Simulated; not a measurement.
# Rh4Sb4, a composed functional: a self-consistent calculation at fixed positions

Program: an electronic-structure code (development build), plane waves with its own PAW datasets. The cell is strained, with displaced atoms. It was generated, and needn't be a real material.

## Input

Lengths are in Å, energies in eV and positions fractional. Keys for the starting density, mixing and convergence are left out.

```yaml
crystal:
  lattice:
    - [6.01339, -0.001369, -0.03352]
    - [-0.000885, 3.963353, 0.027154]
    - [-0.035498, 0.044465, 6.408448]
  atoms:
    - { symbol: Rh, position: [0.970635, 0.167082, 0.21032] }
    - { symbol: Rh, position: [0.488209, 0.714897, 0.695959] }
    - { symbol: Rh, position: [0.554775, 0.239203, 0.308332] }
    - { symbol: Rh, position: [0.988813, 0.813705, 0.775399] }
    - { symbol: Sb, position: [0.183361, 0.241873, 0.589981] }
    - { symbol: Sb, position: [0.305287, 0.754873, 0.102298] }
    - { symbol: Sb, position: [0.709146, 0.184727, 0.911013] }
    - { symbol: Sb, position: [0.829082, 0.765376, 0.423991] }
kpoints:
  mp_grid: { grid: [2, 3, 2], shift: [0, 0, 0] }
magnetization:
  spin_polarized: false
scf:
  occupations: { method: fermi_dirac }
hamiltonian:
  pseudopotentials: { kind: paw }
  xc: { preset: r2scan0, exx: 0.243 }
basis:
  ecutwfc: 500
```

## Result

The hybrid ran on the mesh above. Its free energy and density were then corrected to a 3×5×3 mesh, by adding the change that an r2SCAN run showed between the two meshes.

- Free energy: -51653.7166 eV per cell, -6456.7146 eV per atom (its zero depends on the PAW datasets)
- Valence electrons: 128
- k-points at the start of the run: 8
- Spin: not polarised

Electrons near each atom are the smooth valence density's integral over a sphere (radii in Å: Rh 1.40, Sb 1.40). The spheres may overlap, only waves up to 11 Å⁻¹ are summed, and the values aren't ionic charges.

| Atom | Electrons |
|---|---|
| Rh 1 | 16.77 |
| Rh 2 | 16.31 |
| Rh 3 | 16.40 |
| Rh 4 | 16.74 |
| Sb 5 | 13.27 |
| Sb 6 | 13.05 |
| Sb 7 | 13.32 |
| Sb 8 | 13.56 |

Long-wave Fourier components of the smooth valence density, as its integral over the cell times exp(-iG·r), in electrons:

| h k l | d, Å | Re | Im |
|---|---|---|---|
| 0 0 1 | 6.408 | -5.47 | 0.50 |
| 1 0 0 | 6.013 | 4.27 | 7.72 |
| 1 0 -1 | 4.409 | -4.36 | -0.28 |
| 1 0 1 | 4.361 | 5.01 | 0.48 |
| 0 1 0 | 3.963 | 15.8 | 1.25 |
| 0 1 1 | 3.392 | -17.4 | -3.23 |
| 0 1 -1 | 3.350 | 27.2 | 2.03 |
| 1 -1 0 | 3.309 | 5.48 | 5.61 |
| 1 1 0 | 3.308 | 17.9 | 5.63 |
| 0 0 2 | 3.204 | -22.1 | -2.81 |
| 2 0 0 | 3.007 | 14.5 | 2.34 |
| 1 -1 -1 | 2.962 | -23.1 | -3.26 |
| 1 1 1 | 2.946 | 26.4 | -4.81 |
| 1 1 -1 | 2.933 | 24.4 | 5.43 |

This state isn't known to be the ground state.
